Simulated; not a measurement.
# Mn2O8V4, PBE +U: a self-consistent calculation at fixed positions

Program: an electronic-structure code (development build), plane waves with its own PAW datasets. The cell is a known structure type with other elements put in, at an estimated volume. It was generated, and needn't be a real material.

## Input

Lengths are in Å, energies in eV and positions fractional. Keys for the starting density, mixing and convergence are left out.

```yaml
crystal:
  lattice:
    - [-2.93342962, 2.93342962, 4.14063663]
    - [2.93342962, -2.93342962, 4.14063663]
    - [2.93342962, 2.93342962, -4.14063663]
  atoms:
    - { symbol: Mn, position: [0.875, 0.125, 0.75], spin: 4.5 }
    - { symbol: Mn, position: [0.125, 0.875, 0.25], spin: 4.5 }
    - { symbol: O, position: [0.2598, 0.7415, 0.5183] }
    - { symbol: O, position: [0.7415, 0.7232, 0.4817] }
    - { symbol: O, position: [0.7232, 0.7415, 0.9817] }
    - { symbol: O, position: [0.7415, 0.2598, 0.0183] }
    - { symbol: O, position: [0.7402, 0.2585, 0.4817] }
    - { symbol: O, position: [0.2585, 0.7402, 0.9817] }
    - { symbol: O, position: [0.2768, 0.2585, 0.0183] }
    - { symbol: O, position: [0.2585, 0.2768, 0.5183] }
    - { symbol: V, position: [0.5, 0.5, 0.0], spin: 2.0 }
    - { symbol: V, position: [0.5, 0.0, 0.0], spin: -2.0 }
    - { symbol: V, position: [0.0, 0.5, 0.5], spin: -2.0 }
    - { symbol: V, position: [0.5, 0.5, 0.5], spin: -2.0 }
kpoints:
  mp_grid: { grid: [4, 4, 4], shift: [0.5, 0.5, 0.5] }
magnetization:
  spin_polarized: true
scf:
  occupations: { method: fermi_dirac }
hamiltonian:
  pseudopotentials: { kind: paw }
  xc: pbe
  hubbard:
    projectors: all-electron-ortho-atomic
    sites: [{ species: Mn, l: d, u_eff: 2.11 }]
basis:
  ecutwfc: 420
```

## Result

- Free energy: -23993.8411 eV per cell, -1713.8458 eV per atom (its zero depends on the PAW datasets)
- Energy extrapolated to zero smearing: -23993.6967 eV per cell
- Valence electrons: 130
- k-points at the start of the run: 32 (the crystal's symmetry wasn't imposed)
- Spin: collinear
- Total spin moment of the cell: about 6.2 μB

Electrons near each atom are the smooth valence density's integral over a sphere (radii in Å: Mn 1.40, O 0.95, V 1.40). The spheres may overlap, only waves up to 11 Å⁻¹ are summed, and the values aren't ionic charges. The spin moments are the program's own, from other spheres that don't overlap.

| Atom | Electrons | Spin moment, μB |
|---|---|---|
| Mn 1 | 14.99 | 3.67 |
| Mn 2 | 14.99 | 3.67 |
| O 3 | 5.81 | 0.02 |
| O 4 | 5.81 | 0.02 |
| O 5 | 5.81 | 0.02 |
| O 6 | 5.81 | 0.02 |
| O 7 | 5.81 | 0.02 |
| O 8 | 5.81 | 0.02 |
| O 9 | 5.81 | 0.02 |
| O 10 | 5.81 | 0.02 |
| V 11 | 13.02 | 1.33 |
| V 12 | 13.02 | -1.21 |
| V 13 | 13.02 | -1.21 |
| V 14 | 13.02 | -1.21 |

Long-wave Fourier components of the smooth valence density, as its integral over the cell times exp(-iG·r), in electrons:

| h k l | d, Å | Re | Im |
|---|---|---|---|
| 0 1 0 | 4.787 | -6.91 | 0.00 |
| 0 1 -1 | 4.787 | 6.91 | 0.00 |
| 1 0 0 | 4.787 | -6.91 | 0.00 |
| 1 0 -1 | 4.787 | -6.91 | 0.00 |
| 0 0 1 | 4.149 | 0.04 | 0.00 |
| 1 -1 0 | 4.149 | 0.04 | 0.00 |
| 1 1 -1 | 4.141 | 0.04 | 0.00 |
| 1 -1 1 | 2.933 | -20.9 | 0.00 |
| 1 -1 -1 | 2.933 | 20.9 | 0.00 |
| 0 2 -1 | 2.931 | -20.8 | 0.00 |
| 1 1 0 | 2.931 | 20.8 | 0.00 |
| 1 1 -2 | 2.931 | -20.8 | 0.00 |
| 2 0 -1 | 2.931 | 20.8 | 0.00 |
| 0 1 1 | 2.501 | 26.5 | 0.00 |

This state isn't known to be the ground state.
